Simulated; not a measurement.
# O2AuGd2, PBE +U with spin-orbit coupling: a self-consistent calculation at fixed positions

Program: an electronic-structure code (development build), plane waves with its own PAW datasets. The cell is a known structure type with other elements put in, at an estimated volume. It was generated, and needn't be a real material.

## Input

Lengths are in Å, energies in eV and positions fractional. Keys for the starting density, mixing and convergence are left out.

```yaml
crystal:
  lattice:
    - [0.0, 3.802662, 0.0]
    - [3.802662, 0.0, 0.0]
    - [1.901331, 1.901331, -6.014002]
  atoms:
    - { symbol: O, position: [0.25, 0.75, 0.5] }
    - { symbol: O, position: [0.75, 0.25, 0.5] }
    - { symbol: Au, position: [0.0, 0.0, 0.0] }
    - { symbol: Gd, position: [0.33933, 0.33933, 0.32134], spin: 7, spin_axis: [0.0, 1.0, 0.0] }
    - { symbol: Gd, position: [0.66067, 0.66067, 0.67866], spin: 7, spin_axis: [0.0, 1.0, 0.0] }
kpoints:
  mp_grid: { grid: [5, 5, 3], shift: [0.5, 0.5, 0.0] }
magnetization:
  noncollinear: true
  spin_orbit: true
scf:
  occupations: { method: cold, width: 0.0307 }
hamiltonian:
  pseudopotentials: { kind: paw_fr }
  xc: pbe
  hubbard:
    sites: [{ species: Gd, l: f, u_eff: 5.19 }]
    projectors: all-electron-ortho-atomic
basis:
  ecutwfc: 420
```

## Result

- Free energy: -33013.2931 eV per cell, -6602.6586 eV per atom (its zero depends on the PAW datasets)
- Energy extrapolated to zero smearing: -33013.2932 eV per cell
- Valence electrons: 67
- k-points at the start of the run: 38
- Spin: spinor wavefunctions
- Total spin moment of the cell: about (0.0, 14.1, 0.0) μB

Electrons near each atom are the smooth valence density's integral over a sphere (radii in Å: O 0.95, Au 1.40, Gd 1.40). The spheres may overlap, only waves up to 11 Å⁻¹ are summed, and the values aren't ionic charges. The spin moments are the program's own, under a smooth weight round each atom that overlaps its neighbours', so an atom can show some of a neighbour's spin and they needn't add up to the total.

| Atom | Electrons | Spin moment (x, y, z), μB |
|---|---|---|
| O 1 | 5.83 | 0.00, 0.36, 0.00 |
| O 2 | 5.83 | 0.00, 0.36, 0.00 |
| Au 3 | 17.80 | 0.00, 0.01, 0.00 |
| Gd 4 | 16.00 | 0.00, 6.67, 0.00 |
| Gd 5 | 16.00 | 0.00, 6.67, 0.00 |

Eigenvalues of the Hubbard occupation matrices (spin and orbital together):

- Gd 4 4f: 0.01 0.01 0.01 0.01 0.01 0.01 0.02 1.00 1.00 1.00 1.00 1.00 1.00 1.00
- Gd 5 4f: 0.01 0.01 0.01 0.01 0.01 0.01 0.02 1.00 1.00 1.00 1.00 1.00 1.00 1.00

Long-wave Fourier components of the smooth valence density, as its integral over the cell times exp(-iG·r), in electrons:

| h k l | d, Å | Re | Im |
|---|---|---|---|
| 0 0 1 | 6.014 | -7.66 | 0.00 |
| 0 1 0 | 3.626 | 0.72 | 0.00 |
| 0 1 1 | 3.626 | 0.72 | 0.00 |
| 1 0 0 | 3.626 | 0.72 | 0.00 |
| 1 0 1 | 3.626 | 0.72 | 0.00 |
| 0 0 2 | 3.007 | 8.02 | 0.00 |
| 0 1 2 | 2.759 | 30.1 | 0.00 |
| 0 1 -1 | 2.759 | 30.1 | 0.00 |
| 1 0 2 | 2.759 | 30.1 | 0.00 |
| 1 0 -1 | 2.759 | 30.1 | 0.00 |
| 1 1 1 | 2.689 | 20.8 | 0.00 |
| 1 -1 0 | 2.689 | 20.8 | 0.00 |
| 1 1 0 | 2.455 | 9.79 | 0.00 |
| 1 1 2 | 2.455 | 9.78 | 0.00 |

This state isn't known to be the ground state.
